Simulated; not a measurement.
# K2Cu2S8Mn4, r2SCAN: a self-consistent calculation at fixed positions

Program: an electronic-structure code (development build), plane waves with its own PAW datasets. The cell is a known structure type with other elements put in, at an estimated volume. It was generated, and needn't be a real material.

## Input

Lengths are in Å, energies in eV and positions fractional. Keys for the starting density, mixing and convergence are left out.

```yaml
crystal:
  lattice:
    - [3.78145, 0.0, 0.0]
    - [1.890725, -6.401807, 0.0]
    - [0.0, 0.0, -13.106779]
  atoms:
    - { symbol: K, position: [0.10995, 0.7801, 0.75] }
    - { symbol: K, position: [0.89005, 0.2199, 0.25] }
    - { symbol: Cu, position: [0.8373, 0.3254, 0.75] }
    - { symbol: Cu, position: [0.1627, 0.6746, 0.25] }
    - { symbol: S, position: [0.26409, 0.47182, 0.38983] }
    - { symbol: S, position: [0.73591, 0.52818, 0.88983] }
    - { symbol: S, position: [0.73591, 0.52818, 0.61017] }
    - { symbol: S, position: [0.26409, 0.47182, 0.11017] }
    - { symbol: Mn, position: [0.3659, 0.2682, 0.93681] }
    - { symbol: Mn, position: [0.6341, 0.7318, 0.43681] }
    - { symbol: Mn, position: [0.6341, 0.7318, 0.06319] }
    - { symbol: Mn, position: [0.3659, 0.2682, 0.56319] }
    - { symbol: S, position: [0.43255, 0.1349, 0.75] }
    - { symbol: S, position: [0.56745, 0.8651, 0.25] }
    - { symbol: S, position: [0.0, 0.0, 0.0] }
    - { symbol: S, position: [0.0, 0.0, 0.5] }
kpoints:
  mp_grid: { grid: [5, 3, 2], shift: [0.0, 0.5, 0.0] }
magnetization:
  spin_polarized: false
scf:
  occupations: { method: fermi_dirac }
  lower_state_search: "off"
hamiltonian:
  pseudopotentials: { kind: paw }
  xc: r2scan
basis:
  ecutwfc: 500
```

## Result

- Free energy: -39210.8490 eV per cell, -2450.6781 eV per atom (its zero depends on the PAW datasets)
- Energy extrapolated to zero smearing: -39210.3536 eV per cell
- Valence electrons: 164
- k-points at the start of the run: 16
- Spin: not polarised

Electrons near each atom are the smooth valence density's integral over a sphere (radii in Å: K 1.40, Cu 1.40, S 1.32, Mn 1.40). The spheres may overlap, only waves up to 11 Å⁻¹ are summed, and the values aren't ionic charges.

| Atom | Electrons |
|---|---|
| K 1 | 7.88 |
| K 2 | 7.88 |
| Cu 3 | 18.94 |
| Cu 4 | 18.94 |
| S 5 | 5.32 |
| S 6 | 5.32 |
| S 7 | 5.32 |
| S 8 | 5.32 |
| Mn 9 | 13.97 |
| Mn 10 | 13.97 |
| Mn 11 | 13.97 |
| Mn 12 | 13.97 |
| S 13 | 5.42 |
| S 14 | 5.42 |
| S 15 | 5.16 |
| S 16 | 5.16 |

Long-wave Fourier components of the smooth valence density, as its integral over the cell times exp(-iG·r), in electrons:

| h k l | d, Å | Re | Im |
|---|---|---|---|
| 0 0 2 | 6.553 | -8.89 | 0.00 |
| 0 1 0 | 6.402 | -22.6 | 0.00 |
| 0 1 1 | 5.752 | 42.0 | 0.00 |
| 0 1 -1 | 5.752 | -42.0 | 0.00 |
| 0 1 2 | 4.579 | 8.45 | 0.00 |
| 0 1 -2 | 4.579 | 8.45 | 0.00 |
| 1 0 0 | 3.627 | -5.58 | 0.00 |
| 1 1 0 | 3.627 | -5.58 | 0.00 |
| 0 1 3 | 3.609 | 18.4 | 0.00 |
| 0 1 -3 | 3.609 | -18.4 | 0.00 |
| 1 0 1 | 3.495 | -11.8 | 0.00 |
| 1 0 -1 | 3.495 | 11.8 | 0.00 |
| 1 1 1 | 3.495 | 11.8 | 0.00 |
| 1 1 -1 | 3.495 | -11.8 | 0.00 |

This state isn't known to be the ground state.
